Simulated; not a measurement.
# Tm2As4Cu, PBE: a self-consistent calculation at fixed positions

Program: an electronic-structure code (development build), plane waves with its own PAW datasets. The cell is a crystal's, with a point defect. It was generated, and needn't be a real material.

## Input

Lengths are in Å, energies in eV and positions fractional. Keys for the starting density, mixing and convergence are left out.

```yaml
crystal:
  lattice:
    - [3.899661, 0.03961, 0.20362]
    - [0.03961, 3.964067, 0.018363]
    - [0.516605, 0.04659, 9.845939]
  atoms:
    - { symbol: Tm, position: [0.231245, 0.267885, 0.225709] }
    - { symbol: Tm, position: [0.77779, 0.703627, 0.779266] }
    - { symbol: As, position: [0.755282, 0.268849, 0.986958] }
    - { symbol: As, position: [0.203677, 0.761627, 0.009864] }
    - { symbol: As, position: [0.738367, 0.741194, 0.336869] }
    - { symbol: As, position: [0.283257, 0.297596, 0.670851] }
    - { symbol: Cu, position: [0.198664, 0.812845, 0.513866] }
kpoints:
  mp_grid: { grid: [5, 5, 2], shift: [0.0, 0.0, 0.5] }
magnetization:
  spin_polarized: false
scf:
  occupations: { method: fermi_dirac }
  lower_state_search: "off"
hamiltonian:
  pseudopotentials: { kind: paw }
  xc: pbe
basis:
  ecutwfc: 420
```

## Result

- Free energy: -51876.1434 eV per cell, -7410.8776 eV per atom (its zero depends on the PAW datasets)
- Energy extrapolated to zero smearing: -51875.7918 eV per cell
- Valence electrons: 125
- k-points at the start of the run: 25
- Spin: not polarised

Electrons near each atom are the smooth valence density's integral over a sphere (radii in Å: Tm 1.40, As 1.40, Cu 1.40). The spheres may overlap, only waves up to 11 Å⁻¹ are summed, and the values aren't ionic charges.

| Atom | Electrons |
|---|---|
| Tm 1 | 20.87 |
| Tm 2 | 21.00 |
| As 3 | 14.10 |
| As 4 | 14.02 |
| As 5 | 14.00 |
| As 6 | 14.08 |
| Cu 7 | 18.35 |

Long-wave Fourier components of the smooth valence density, as its integral over the cell times exp(-iG·r), in electrons:

| h k l | d, Å | Re | Im |
|---|---|---|---|
| 0 0 1 | 9.805 | 3.25 | 2.13 |
| 0 0 2 | 4.903 | -7.67 | -0.68 |
| 0 1 0 | 3.963 | -5.72 | 14.7 |
| 1 0 0 | 3.883 | 10.8 | -14.5 |
| 1 0 1 | 3.747 | -14.0 | 15.2 |
| 0 1 1 | 3.684 | -19.9 | -19.8 |
| 0 1 -1 | 3.665 | 8.16 | -9.56 |
| 1 0 -1 | 3.488 | 15.6 | 15.0 |
| 0 0 3 | 3.268 | 11.1 | 3.74 |
| 1 0 2 | 3.211 | -29.0 | -11.9 |
| 0 1 2 | 3.094 | -9.26 | 14.6 |
| 0 1 -2 | 3.071 | 35.3 | 15.3 |
| 1 0 -2 | 2.900 | 36.7 | -12.3 |
| 1 1 0 | 2.801 | -15.0 | 1.21 |

This state isn't known to be the ground state.
